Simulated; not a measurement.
# W2Cu2O8, BLYP: a self-consistent calculation at fixed positions

Program: an electronic-structure code (development build), plane waves with its own PAW datasets. The cell matches entry 4000807 of the Crystallography Open Database, at 1.041 times its volume per atom.

## Input

Lengths are in Å, energies in eV and positions fractional. Keys for the starting density, mixing and convergence are left out.

```yaml
crystal:
  lattice:
    - [4.60303212, 0.0, 0.0]
    - [0.01545492, 5.53436071, 0.0]
    - [0.28172543, -0.04482433, 5.03885069]
  atoms:
    - { symbol: W, position: [0.0, 0.1867, 0.25], spin: 1.0 }
    - { symbol: W, position: [0.0, 0.8133, 0.75], spin: 1.0 }
    - { symbol: Cu, position: [0.5, 0.6701, 0.25], spin: -1.0 }
    - { symbol: Cu, position: [0.5, 0.3299, 0.75], spin: 1.0 }
    - { symbol: O, position: [0.253, 0.397, 0.3852] }
    - { symbol: O, position: [0.747, 0.397, 0.1148] }
    - { symbol: O, position: [0.747, 0.603, 0.6148] }
    - { symbol: O, position: [0.253, 0.603, 0.8852] }
    - { symbol: O, position: [0.226, 0.897, 0.4263] }
    - { symbol: O, position: [0.774, 0.897, 0.0737] }
    - { symbol: O, position: [0.774, 0.103, 0.5737] }
    - { symbol: O, position: [0.226, 0.103, 0.9263] }
kpoints:
  mp_grid: { grid: [4, 3, 4], shift: [0.0, 0.5, 0.0] }
magnetization:
  spin_polarized: true
scf:
  occupations: { method: gaussian, width: 0.0669 }
hamiltonian:
  pseudopotentials: { kind: paw }
  xc: blyp
basis:
  ecutwfc: 420
```

## Result

- Free energy: -38641.2776 eV per cell, -3220.1065 eV per atom (its zero depends on the PAW datasets)
- Energy extrapolated to zero smearing: -38641.2752 eV per cell
- Valence electrons: 114
- k-points at the start of the run: 26
- Spin: collinear
- Total spin moment of the cell: about 0.0 μB

Electrons near each atom are the smooth valence density's integral over a sphere (radii in Å: W 1.40, Cu 1.40, O 0.95). The spheres may overlap, only waves up to 11 Å⁻¹ are summed, and the values aren't ionic charges. The spin moments are the program's own, from other spheres that don't overlap.

| Atom | Electrons | Spin moment, μB |
|---|---|---|
| W 1 | 13.42 | -0.01 |
| W 2 | 13.42 | 0.01 |
| Cu 3 | 18.89 | -0.55 |
| Cu 4 | 18.89 | 0.55 |
| O 5 | 5.78 | -0.05 |
| O 6 | 5.78 | -0.05 |
| O 7 | 5.78 | 0.05 |
| O 8 | 5.78 | 0.05 |
| O 9 | 5.79 | -0.05 |
| O 10 | 5.79 | -0.05 |
| O 11 | 5.79 | 0.05 |
| O 12 | 5.79 | 0.05 |

Long-wave Fourier components of the smooth valence density, as its integral over the cell times exp(-iG·r), in electrons:

| h k l | d, Å | Re | Im |
|---|---|---|---|
| 0 1 0 | 5.534 | -8.02 | 0.00 |
| 1 0 0 | 4.596 | -10.3 | 0.00 |
| 0 1 -1 | 3.742 | -8.81 | 0.00 |
| 0 1 1 | 3.709 | 8.85 | 0.00 |
| 1 1 0 | 3.541 | 23.8 | 0.00 |
| 1 -1 0 | 3.530 | 23.7 | 0.00 |
| 1 -1 1 | 2.959 | 38.6 | 0.00 |
| 1 1 1 | 2.950 | -38.5 | 0.00 |
| 1 1 -1 | 2.848 | 34.9 | 0.00 |
| 1 -1 -1 | 2.827 | -34.7 | 0.00 |
| 0 2 0 | 2.767 | -14.9 | 0.00 |
| 0 0 2 | 2.519 | -26.5 | 0.00 |
| 0 2 -1 | 2.435 | 13.5 | 0.00 |
| 0 2 1 | 2.416 | -13.5 | 0.00 |

This state isn't known to be the ground state.
